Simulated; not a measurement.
# CCd, PBE: a self-consistent calculation at fixed positions

Program: an electronic-structure code (development build), plane waves with its own PAW datasets. The cell is a known structure type with other elements put in, at an estimated volume. It was generated, and needn't be a real material.

## Input

Lengths are in Å, energies in eV and positions fractional. Keys for the starting density, mixing and convergence are left out.

```yaml
crystal:
  lattice:
    - [0.0, 2.521804, 2.521804]
    - [2.521804, 0.0, 2.521804]
    - [2.521804, 2.521804, 0.0]
  atoms:
    - { symbol: C, position: [0.25, 0.25, 0.25] }
    - { symbol: Cd, position: [0.0, 0.0, 0.0] }
kpoints:
  mp_grid: { grid: [6, 6, 6], shift: [0.0, 0.0, 0.0] }
magnetization:
  spin_polarized: false
scf:
  occupations: { method: fermi_dirac, width: 0.0145 }
  lower_state_search: "off"
hamiltonian:
  pseudopotentials: { kind: paw }
  xc: pbe
basis:
  ecutwfc: 420
```

## Result

- Free energy: -8501.1854 eV per cell, -4250.5927 eV per atom (its zero depends on the PAW datasets)
- Energy extrapolated to zero smearing: -8501.1848 eV per cell
- Valence electrons: 24
- k-points at the start of the run: 16
- Spin: not polarised

Electrons near each atom are the smooth valence density's integral over a sphere (radii in Å: C 1.06, Cd 1.40). The spheres may overlap, only waves up to 11 Å⁻¹ are summed, and the values aren't ionic charges.

| Atom | Electrons |
|---|---|
| C 1 | 3.52 |
| Cd 2 | 19.07 |

Long-wave Fourier components of the smooth valence density, as its integral over the cell times exp(-iG·r), in electrons:

| h k l | d, Å | Re | Im |
|---|---|---|---|
| 0 0 1 | 2.912 | 13.1 | -2.24 |
| 0 1 0 | 2.912 | 13.1 | -2.24 |
| 1 0 0 | 2.912 | 13.1 | -2.24 |
| 1 1 1 | 2.912 | 13.1 | 2.24 |
| 0 1 1 | 2.522 | 9.95 | 0.00 |
| 1 0 1 | 2.522 | 9.95 | 0.00 |
| 1 1 0 | 2.522 | 9.95 | 0.00 |
| 0 1 -1 | 1.783 | 8.69 | 0.00 |
| 1 0 -1 | 1.783 | 8.69 | 0.00 |
| 1 1 2 | 1.783 | 8.69 | 0.00 |
| 1 2 1 | 1.783 | 8.69 | 0.00 |
| 1 -1 0 | 1.783 | 8.69 | 0.00 |
| 2 1 1 | 1.783 | 8.69 | 0.00 |
| 0 1 2 | 1.521 | 6.00 | 0.43 |

This state isn't known to be the ground state.
